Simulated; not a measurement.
# O2RbTm, CAM-B3LYP: a self-consistent calculation at fixed positions

Program: an electronic-structure code (development build), plane waves with its own PAW datasets. The cell is a known structure type with other elements put in, at an estimated volume. It was generated, and needn't be a real material.

## Input

Lengths are in Å, energies in eV and positions fractional. Keys for the starting density, mixing and convergence are left out.

```yaml
crystal:
  lattice:
    - [1.778766, 3.080912, 0.0]
    - [-1.778766, 3.080912, 0.0]
    - [0.0, -2.053938, 6.448753]
  atoms:
    - { symbol: O, position: [0.22, 0.22, 0.66] }
    - { symbol: O, position: [0.78, 0.78, 0.34] }
    - { symbol: Rb, position: [0.0, 0.0, 0.0] }
    - { symbol: Tm, position: [0.5, 0.5, 0.5] }
kpoints:
  mp_grid: { grid: [4, 4, 2], shift: [0, 0, 0] }
magnetization:
  spin_polarized: false
scf:
  occupations: { method: fermi_dirac }
hamiltonian:
  pseudopotentials: { kind: paw }
  xc: cam_b3lyp
basis:
  ecutwfc: 420
```

## Result

The hybrid ran on the mesh above. Its free energy and density were then corrected to a 6×6×3 mesh, by adding the change that a BLYP run showed between the two meshes.

- Free energy: -17360.7964 eV per cell, -4340.1991 eV per atom (its zero depends on the PAW datasets)
- Valence electrons: 44
- k-points at the start of the run: 14
- Spin: not polarised

Electrons near each atom are the smooth valence density's integral over a sphere (radii in Å: O 0.95, Rb 1.40, Tm 1.40). The spheres may overlap, only waves up to 11 Å⁻¹ are summed, and the values aren't ionic charges.

| Atom | Electrons |
|---|---|
| O 1 | 5.70 |
| O 2 | 5.70 |
| Rb 3 | 7.45 |
| Tm 4 | 20.81 |

Long-wave Fourier components of the smooth valence density, as its integral over the cell times exp(-iG·r), in electrons:

| h k l | d, Å | Re | Im |
|---|---|---|---|
| 0 0 1 | 6.449 | -19.6 | 0.00 |
| 0 0 2 | 3.224 | 16.6 | 0.00 |
| 1 1 -1 | 3.043 | -9.69 | 0.00 |
| 0 1 0 | 3.043 | -9.69 | 0.00 |
| 1 0 0 | 3.043 | -9.69 | 0.00 |
| 0 1 -1 | 2.936 | 11.0 | 0.00 |
| 1 0 -1 | 2.936 | 11.0 | 0.00 |
| 1 1 0 | 2.936 | 11.0 | 0.00 |
| 1 1 -2 | 2.599 | 23.8 | 0.00 |
| 0 1 1 | 2.599 | 23.8 | 0.00 |
| 1 0 1 | 2.599 | 23.8 | 0.00 |
| 1 1 1 | 2.410 | -4.46 | 0.00 |
| 0 1 -2 | 2.410 | -4.46 | 0.00 |
| 1 0 -2 | 2.410 | -4.46 | 0.00 |

A later search on this cell and these settings reached a state 101 meV per atom lower, so the state above isn't the ground state.
